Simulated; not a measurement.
# Cs2FeF6Na, r2SCAN: a self-consistent calculation at fixed positions

Program: an electronic-structure code (development build), plane waves with its own PAW datasets. The cell is a slab in vacuum. It was generated, and needn't be a real material.

## Input

Lengths are in Å, energies in eV and positions fractional. Keys for the starting density, mixing and convergence are left out.

```yaml
crystal:
  lattice:
    - [6.071253, 0.0, 0.0]
    - [2.981426, 5.354925, 0.0]
    - [0.0, 0.0, 20.71740706]
  atoms:
    - { symbol: Cs, position: [0.547027, 0.526696, 0.589717] }
    - { symbol: Cs, position: [0.867491, 0.872051, 0.47189405] }
    - { symbol: Fe, position: [0.212702, 0.19933, 0.53051781] }
    - { symbol: F, position: [0.367325, 0.343053, 0.47778397] }
    - { symbol: F, position: [0.076676, 0.486406, 0.5848571] }
    - { symbol: F, position: [0.057785, 0.052993, 0.58452006] }
    - { symbol: F, position: [0.358415, 0.906224, 0.47952669] }
    - { symbol: F, position: [0.513968, 0.047105, 0.57998898] }
    - { symbol: F, position: [0.914648, 0.361852, 0.47665531] }
    - { symbol: Na, position: [0.539954, 0.537611, 0.410283] }
kpoints:
  mp_grid: { grid: [4, 4, 1], shift: [0.0, 0.0, 0.0] }
magnetization:
  spin_polarized: false
scf:
  occupations: { method: fermi_dirac, width: 0.0349 }
  lower_state_search: "off"
hamiltonian:
  pseudopotentials: { kind: paw }
  xc: r2scan
efield:
  axis: 3
  dipole_correction: true
  amplitude: -0.111
basis:
  ecutwfc: 500
```

## Result

- Free energy: -22211.9463 eV per cell, -2221.1946 eV per atom (its zero depends on the PAW datasets)
- Energy extrapolated to zero smearing: -22211.9003 eV per cell
- Valence electrons: 85
- k-points at the start of the run: 10
- Spin: not polarised

Electrons near each atom are the smooth valence density's integral over a sphere (radii in Å: Cs 1.40, Fe 1.40, F 0.96, Na 1.40). The spheres may overlap, only waves up to 11 Å⁻¹ are summed, and the values aren't ionic charges.

| Atom | Electrons |
|---|---|
| Cs 1 | 6.70 |
| Cs 2 | 6.69 |
| Fe 3 | 16.46 |
| F 4 | 6.74 |
| F 5 | 6.70 |
| F 6 | 6.69 |
| F 7 | 6.74 |
| F 8 | 6.70 |
| F 9 | 6.73 |
| Na 10 | 8.15 |

Long-wave Fourier components of the smooth valence density, as the integral over the cell of the density times exp(-iG·r), in electrons:

| h k l | d, Å | Re | Im |
|---|---|---|---|
| 0 0 1 | 20.717 | -78.1 | 9.24 |
| 0 0 2 | 10.359 | 59.6 | -15.0 |
| 0 0 3 | 6.906 | -35.6 | 15.4 |
| 0 1 0 | 5.355 | -1.35 | -17.6 |
| 1 0 0 | 5.304 | -3.38 | -16.9 |
| 1 1 0 | 5.259 | -10.5 | -13.5 |
| 0 1 1 | 5.184 | 5.06 | 21.3 |
| 0 1 -1 | 5.184 | -4.78 | 12.9 |
| 0 0 4 | 5.179 | 12.8 | -10.7 |
| 1 0 1 | 5.139 | 7.34 | 20.6 |
| 1 0 -1 | 5.139 | -2.69 | 12.4 |
| 1 1 1 | 5.097 | 11.8 | 6.53 |
| 1 1 -1 | 5.097 | 10.5 | 18.4 |
| 0 1 2 | 4.757 | -5.97 | -23.4 |

This state isn't known to be the ground state. Spin polarisation was switched off, and a magnetic state may lie much lower.
